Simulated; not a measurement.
# ReBe2Cl6Br, r2SCAN: a self-consistent calculation at fixed positions

Program: an electronic-structure code (development build), plane waves with its own PAW datasets. The cell is a crystal's, with a point defect. It was generated, and needn't be a real material.

## Input

Lengths are in Å, energies in eV and positions fractional. Keys for the starting density, mixing and convergence are left out.

```yaml
crystal:
  lattice:
    - [6.930511, 0.002632, 0.152872]
    - [-3.462976, 5.603294, -0.129909]
    - [-3.334794, 1.814501, 5.359487]
  atoms:
    - { symbol: Re, position: [0.493769, 0.495387, 0.476325] }
    - { symbol: Be, position: [0.777961, 0.245754, 0.27895] }
    - { symbol: Be, position: [0.278365, 0.786002, 0.728763] }
    - { symbol: Cl, position: [0.384357, 0.250253, 0.237752] }
    - { symbol: Cl, position: [0.711822, 0.882559, 0.202527] }
    - { symbol: Cl, position: [0.124978, 0.607202, 0.24158] }
    - { symbol: Cl, position: [0.653265, 0.793164, 0.71719] }
    - { symbol: Cl, position: [0.255311, 0.155177, 0.741312] }
    - { symbol: Cl, position: [0.856574, 0.363601, 0.715624] }
    - { symbol: Br, position: [0.144569, 0.47793, 0.583311] }
kpoints:
  mp_grid: { grid: [3, 4, 4], shift: [0.5, 0.5, 0.0] }
magnetization:
  spin_polarized: false
scf:
  occupations: { method: fermi_dirac }
  lower_state_search: "off"
hamiltonian:
  pseudopotentials: { kind: paw }
  xc: r2scan
total_charge: 2
basis:
  ecutwfc: 500
```

## Result

- Free energy: -20367.1126 eV per cell, -2036.7113 eV per atom (its zero depends on the PAW datasets)
- Energy extrapolated to zero smearing: -20367.0143 eV per cell
- Valence electrons: 66
- k-points at the start of the run: 24
- Spin: not polarised

Electrons near each atom are the smooth valence density's integral over a sphere (radii in Å: Re 1.40, Be 1.31, Cl 1.28, Br 1.40). The spheres may overlap, only waves up to 11 Å⁻¹ are summed, and the values aren't ionic charges.

| Atom | Electrons |
|---|---|
| Re 1 | 13.27 |
| Be 2 | 0.95 |
| Be 3 | 1.06 |
| Cl 4 | 6.14 |
| Cl 5 | 6.11 |
| Cl 6 | 6.48 |
| Cl 7 | 6.11 |
| Cl 8 | 6.29 |
| Cl 9 | 6.25 |
| Br 10 | 6.97 |

Long-wave Fourier components of the smooth valence density, as its integral over the cell times exp(-iG·r), in electrons:

| h k l | d, Å | Re | Im |
|---|---|---|---|
| 1 0 0 | 5.597 | -10.7 | -3.28 |
| 1 -1 -1 | 5.454 | -6.87 | -2.09 |
| 0 0 1 | 5.449 | -17.1 | 0.91 |
| 0 1 0 | 5.332 | -15.7 | -2.83 |
| 1 -1 0 | 4.892 | 10.8 | 6.47 |
| 1 0 -1 | 4.717 | 10.0 | -1.14 |
| 0 1 1 | 4.581 | 19.2 | 2.48 |
| 2 -1 -1 | 3.462 | -0.36 | -4.58 |
| 1 0 1 | 3.405 | 4.87 | 5.72 |
| 0 1 -1 | 3.332 | 9.81 | 0.54 |
| 1 1 0 | 3.290 | -5.27 | 4.35 |
| 1 -2 -1 | 3.286 | -2.02 | 1.79 |
| 1 -1 -2 | 3.283 | 1.45 | -2.53 |
| 2 -1 0 | 2.985 | -23.5 | 0.79 |

This state isn't known to be the ground state.
